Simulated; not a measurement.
# Sc2P2O8, PBEsol: a self-consistent calculation at fixed positions

Program: an electronic-structure code (development build), plane waves with its own PAW datasets. The cell is a slab in vacuum. It was generated, and needn't be a real material.

## Input

Lengths are in Å, energies in eV and positions fractional. Keys for the starting density, mixing and convergence are left out.

```yaml
crystal:
  lattice:
    - [5.393154, 0.0, 0.0]
    - [-2.357923, -4.885303, 0.0]
    - [0.0, 0.0, 21.01741399]
  atoms:
    - { symbol: Sc, position: [0.999181, 0.752296, 0.44531767] }
    - { symbol: Sc, position: [0.505842, 0.765566, 0.55471443] }
    - { symbol: P, position: [0.008334, 0.253739, 0.55560144] }
    - { symbol: P, position: [0.509478, 0.260383, 0.44596866] }
    - { symbol: O, position: [0.747579, 0.183185, 0.59529464] }
    - { symbol: O, position: [0.245091, 0.180687, 0.40631828] }
    - { symbol: O, position: [0.927682, 0.995287, 0.51613476] }
    - { symbol: O, position: [0.423238, 0.99314, 0.48570585] }
    - { symbol: O, position: [0.762449, 0.335847, 0.40442654] }
    - { symbol: O, position: [0.085298, 0.513767, 0.51598197] }
    - { symbol: O, position: [0.581983, 0.512065, 0.48652033] }
    - { symbol: O, position: [0.267636, 0.337359, 0.59557346] }
kpoints:
  mp_grid: { grid: [4, 4, 1], shift: [0.0, 0.0, 0.0] }
magnetization:
  spin_polarized: false
scf:
  occupations: { method: methfessel_paxton, width: 0.0962 }
  lower_state_search: "off"
hamiltonian:
  pseudopotentials: { kind: paw }
  xc: pbesol
efield:
  axis: 3
  dipole_correction: true
basis:
  ecutwfc: 420
```

## Result

- Free energy: -10201.0486 eV per cell, -850.0874 eV per atom (its zero depends on the PAW datasets)
- Energy extrapolated to zero smearing: -10201.0486 eV per cell
- Valence electrons: 80
- k-points at the start of the run: 10
- Spin: not polarised

Electrons near each atom are the smooth valence density's integral over a sphere (radii in Å: Sc 1.40, P 1.39, O 0.95). The spheres may overlap, only waves up to 11 Å⁻¹ are summed, and the values aren't ionic charges.

| Atom | Electrons |
|---|---|
| Sc 1 | 9.61 |
| Sc 2 | 9.66 |
| P 3 | 10.10 |
| P 4 | 9.99 |
| O 5 | 5.84 |
| O 6 | 5.83 |
| O 7 | 5.94 |
| O 8 | 5.91 |
| O 9 | 5.86 |
| O 10 | 5.93 |
| O 11 | 5.95 |
| O 12 | 5.85 |

Long-wave Fourier components of the smooth valence density, as its integral over the cell times exp(-iG·r), in electrons:

| h k l | d, Å | Re | Im |
|---|---|---|---|
| 0 0 1 | 21.017 | -73.0 | 0.27 |
| 0 0 2 | 10.509 | 54.5 | -0.44 |
| 0 0 3 | 7.006 | -30.8 | 0.49 |
| 0 0 4 | 5.254 | 9.16 | -0.44 |
| 0 1 0 | 4.885 | -0.48 | -8.11 |
| 1 0 0 | 4.857 | -0.07 | 0.13 |
| 0 1 1 | 4.758 | 0.37 | 5.33 |
| 0 1 -1 | 4.758 | 0.22 | 4.95 |
| 1 0 1 | 4.732 | 0.16 | -2.50 |
| 1 0 -1 | 4.732 | 0.00 | 2.34 |
| 1 -1 0 | 4.581 | -0.12 | -0.14 |
| 1 -1 1 | 4.476 | -13.0 | -0.07 |
| 1 -1 -1 | 4.476 | 13.2 | 0.37 |
| 0 1 2 | 4.430 | 0.07 | 2.01 |

This state isn't known to be the ground state.
